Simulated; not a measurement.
# Zr3Bi, a composed functional: a self-consistent calculation at fixed positions

Program: an electronic-structure code (development build), plane waves with its own PAW datasets. The cell is a known structure type with other elements put in, then strained and with its atoms displaced. It was generated, and needn't be a real material.

## Input

Lengths are in Å, energies in eV and positions fractional. Keys for the starting density, mixing and convergence are left out.

```yaml
crystal:
  lattice:
    - [4.591931, -0.099985, -0.009951]
    - [-0.099985, 4.711852, -0.07254]
    - [-0.009951, -0.07254, 4.785467]
  atoms:
    - { symbol: Zr, position: [0.002437, 0.48569, 0.49638] }
    - { symbol: Zr, position: [0.508013, 0.978398, 0.522923] }
    - { symbol: Zr, position: [0.520111, 0.505441, 0.001463] }
    - { symbol: Bi, position: [0.008329, 0.022508, 0.009806] }
kpoints:
  mp_grid: { grid: [4, 4, 4], shift: [0.0, 0.0, 0.5] }
magnetization:
  spin_polarized: false
scf:
  occupations: { method: fermi_dirac }
  lower_state_search: "off"
hamiltonian:
  pseudopotentials: { kind: paw }
  xc:
    exchange: { pbe: { weight: 1.0, kappa: 0.883, mu: 0.1149 } }
    correlation: pbe
basis:
  ecutwfc: 420
```

## Result

- Free energy: -24558.0152 eV per cell, -6139.5038 eV per atom (its zero depends on the PAW datasets)
- Energy extrapolated to zero smearing: -24557.9219 eV per cell
- Valence electrons: 51
- k-points at the start of the run: 32
- Spin: not polarised

Electrons near each atom are the smooth valence density's integral over a sphere (radii in Å: Zr 1.40, Bi 1.40). The spheres may overlap, only waves up to 11 Å⁻¹ are summed, and the values aren't ionic charges.

| Atom | Electrons |
|---|---|
| Zr 1 | 9.92 |
| Zr 2 | 9.92 |
| Zr 3 | 9.91 |
| Bi 4 | 12.91 |

Long-wave Fourier components of the smooth valence density, as its integral over the cell times exp(-iG·r), in electrons:

| h k l | d, Å | Re | Im |
|---|---|---|---|
| 0 0 1 | 4.784 | 2.53 | 0.30 |
| 0 1 0 | 4.707 | 2.29 | -0.89 |
| 1 0 0 | 4.589 | 2.49 | 0.82 |
| 0 1 -1 | 3.408 | 2.53 | -1.96 |
| 1 -1 0 | 3.359 | 2.38 | 2.10 |
| 1 0 -1 | 3.320 | 2.30 | 1.73 |
| 0 1 1 | 3.305 | 2.07 | -0.66 |
| 1 0 1 | 3.303 | 2.16 | -1.46 |
| 1 1 0 | 3.217 | 2.05 | -3.68 |
| 1 -1 1 | 2.773 | 22.8 | -2.52 |
| 1 -1 -1 | 2.726 | 22.5 | -0.27 |
| 1 1 -1 | 2.701 | 22.1 | -0.25 |
| 1 1 1 | 2.640 | 21.3 | -2.34 |
| 0 0 2 | 2.392 | 18.5 | -1.85 |

This state isn't known to be the ground state.
